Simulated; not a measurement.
# CoFe, PBE: a self-consistent calculation at fixed positions

Program: an electronic-structure code (development build), plane waves with its own PAW datasets. The cell is a known structure type with other elements put in, at an estimated volume, with no exact symmetry. It was generated, and needn't be a real material.

## Input

Lengths are in Å, energies in eV and positions fractional. Keys for the starting density, mixing and convergence are left out.

```yaml
crystal:
  lattice:
    - [2.50740567, 0.08664817, 0.02570119]
    - [-1.26310981, 2.10670086, 0.03209202]
    - [-0.03144691, -0.05485287, 4.12277836]
  atoms:
    - { symbol: Co, position: [0.391132663, 0.702906132, 0.256216146], spin: 2.08, spin_axis: [0.0, 0.0, 1.0] }
    - { symbol: Fe, position: [0.656438233, 0.303746658, 0.736954795], spin: 2.77, spin_axis: [0.9759, 0.0, -0.2182] }
kpoints:
  mp_grid: { grid: [8, 8, 5], shift: [0.5, 0.5, 0.5] }
magnetization:
  noncollinear: true
  spin_orbit: false
scf:
  occupations: { method: fermi_dirac }
hamiltonian:
  pseudopotentials: { kind: paw }
  xc: pbe
basis:
  ecutwfc: 420
```

## Result

The moments were held by a constraint that the input above leaves out: spin_locking {"lock_directions": true}.

- Free energy: -9606.2941 eV per cell, -4803.1471 eV per atom (its zero depends on the PAW datasets)
- Energy extrapolated to zero smearing: -9606.2334 eV per cell
- Valence electrons: 33
- k-points at the start of the run: 160
- Spin: spinor wavefunctions
- Total spin moment of the cell: about (1.7, 0.0, 0.8) μB

Electrons near each atom are the smooth valence density's integral over a sphere (radii in Å: Co 1.39, Fe 1.40). The spheres may overlap, only waves up to 11 Å⁻¹ are summed, and the values aren't ionic charges. The spin moments are the program's own, under a smooth weight round each atom that overlaps its neighbours', so an atom can show some of a neighbour's spin and they needn't add up to the total.

| Atom | Electrons | Spin moment (x, y, z), μB |
|---|---|---|
| Co 1 | 17.08 | 0.02, 0.00, 1.17 |
| Fe 2 | 16.10 | 1.66, 0.00, -0.37 |

Long-wave Fourier components of the smooth valence density, as its integral over the cell times exp(-iG·r), in electrons:

| h k l | d, Å | Re | Im |
|---|---|---|---|
| 0 0 1 | 4.123 | -1.65 | -1.14 |
| 1 0 0 | 2.195 | -13.0 | 1.08 |
| 0 1 0 | 2.150 | -5.89 | 1.25 |
| 1 -1 0 | 2.138 | -9.14 | 2.22 |
| 0 0 2 | 2.062 | -18.2 | -0.64 |
| 1 0 1 | 1.942 | -11.9 | 2.38 |
| 1 0 -1 | 1.933 | 13.2 | -3.02 |
| 0 1 1 | 1.912 | 16.5 | 0.31 |
| 0 1 -1 | 1.900 | -15.8 | 0.24 |
| 1 -1 -1 | 1.900 | -14.2 | 1.49 |
| 1 -1 1 | 1.897 | 15.2 | -1.11 |
| 1 0 2 | 1.507 | 9.92 | -0.31 |
| 1 0 -2 | 1.499 | 7.53 | -0.52 |
| 0 1 2 | 1.494 | 2.56 | -1.06 |
